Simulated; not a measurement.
# O4H4Li3Sr, r2SCAN: a self-consistent calculation at fixed positions

Program: an electronic-structure code (development build), plane waves with its own PAW datasets. The cell is a crystal's, with a point defect. It was generated, and needn't be a real material.

## Input

Lengths are in Å, energies in eV and positions fractional. Keys for the starting density, mixing and convergence are left out.

```yaml
crystal:
  lattice:
    - [7.737905, -0.027909, 0.097412]
    - [-0.013955, 3.851985, 0.091666]
    - [0.05953, 0.112036, 4.639374]
  atoms:
    - { symbol: O, position: [0.003325, 0.505646, 0.189489] }
    - { symbol: O, position: [0.49757, 0.506748, 0.194619] }
    - { symbol: O, position: [0.248969, 0.991382, 0.806332] }
    - { symbol: O, position: [0.75011, 0.994681, 0.801445] }
    - { symbol: H, position: [0.998204, 0.493757, 0.403878] }
    - { symbol: H, position: [0.496703, 0.500233, 0.405317] }
    - { symbol: H, position: [0.246299, 0.998576, 0.592748] }
    - { symbol: H, position: [0.74644, 0.004859, 0.598413] }
    - { symbol: Li, position: [0.00128, 0.005327, 0.996546] }
    - { symbol: Li, position: [0.497228, 0.000913, 0.003537] }
    - { symbol: Sr, position: [0.249841, 0.49525, 0.9998] }
    - { symbol: Li, position: [0.748728, 0.507582, 0.001004] }
kpoints:
  mp_grid: { grid: [3, 5, 4], shift: [0.0, 0.5, 0.5] }
magnetization:
  spin_polarized: false
scf:
  occupations: { method: fermi_dirac }
  lower_state_search: "off"
hamiltonian:
  pseudopotentials: { kind: paw }
  xc: r2scan
basis:
  ecutwfc: 500
```

## Result

- Free energy: -6513.8803 eV per cell, -542.8234 eV per atom (its zero depends on the PAW datasets)
- Energy extrapolated to zero smearing: -6513.8552 eV per cell
- Valence electrons: 47
- k-points at the start of the run: 30
- Spin: not polarised

Electrons near each atom are the smooth valence density's integral over a sphere (radii in Å: O 0.95, H 0.66, Li 1.40, Sr 1.40). The spheres may overlap, only waves up to 11 Å⁻¹ are summed, and the values aren't ionic charges.

| Atom | Electrons |
|---|---|
| O 1 | 5.90 |
| O 2 | 5.90 |
| O 3 | 5.98 |
| O 4 | 5.86 |
| H 5 | 0.99 |
| H 6 | 1.03 |
| H 7 | 0.99 |
| H 8 | 1.12 |
| Li 9 | 3.04 |
| Li 10 | 3.02 |
| Sr 11 | 8.76 |
| Li 12 | 2.93 |

Long-wave Fourier components of the smooth valence density, as its integral over the cell times exp(-iG·r), in electrons:

| h k l | d, Å | Re | Im |
|---|---|---|---|
| 1 0 0 | 7.736 | 0.04 | -6.23 |
| 0 0 1 | 4.634 | 18.9 | 0.09 |
| 1 0 1 | 4.021 | -0.18 | -4.15 |
| 1 0 -1 | 3.931 | 0.48 | -4.45 |
| 2 0 0 | 3.868 | -4.06 | -0.15 |
| 0 1 0 | 3.849 | -3.93 | 0.68 |
| 1 -1 0 | 3.457 | 0.19 | 3.76 |
| 1 1 0 | 3.434 | -0.09 | 3.51 |
| 0 1 1 | 3.033 | -3.25 | 18.8 |
| 2 0 1 | 3.008 | -2.67 | -18.6 |
| 2 0 -1 | 2.933 | -2.64 | 18.2 |
| 0 1 -1 | 2.893 | -2.93 | -17.9 |
| 1 1 1 | 2.834 | -0.31 | 2.63 |
| 1 -1 -1 | 2.814 | 0.00 | 2.57 |

This state isn't known to be the ground state.
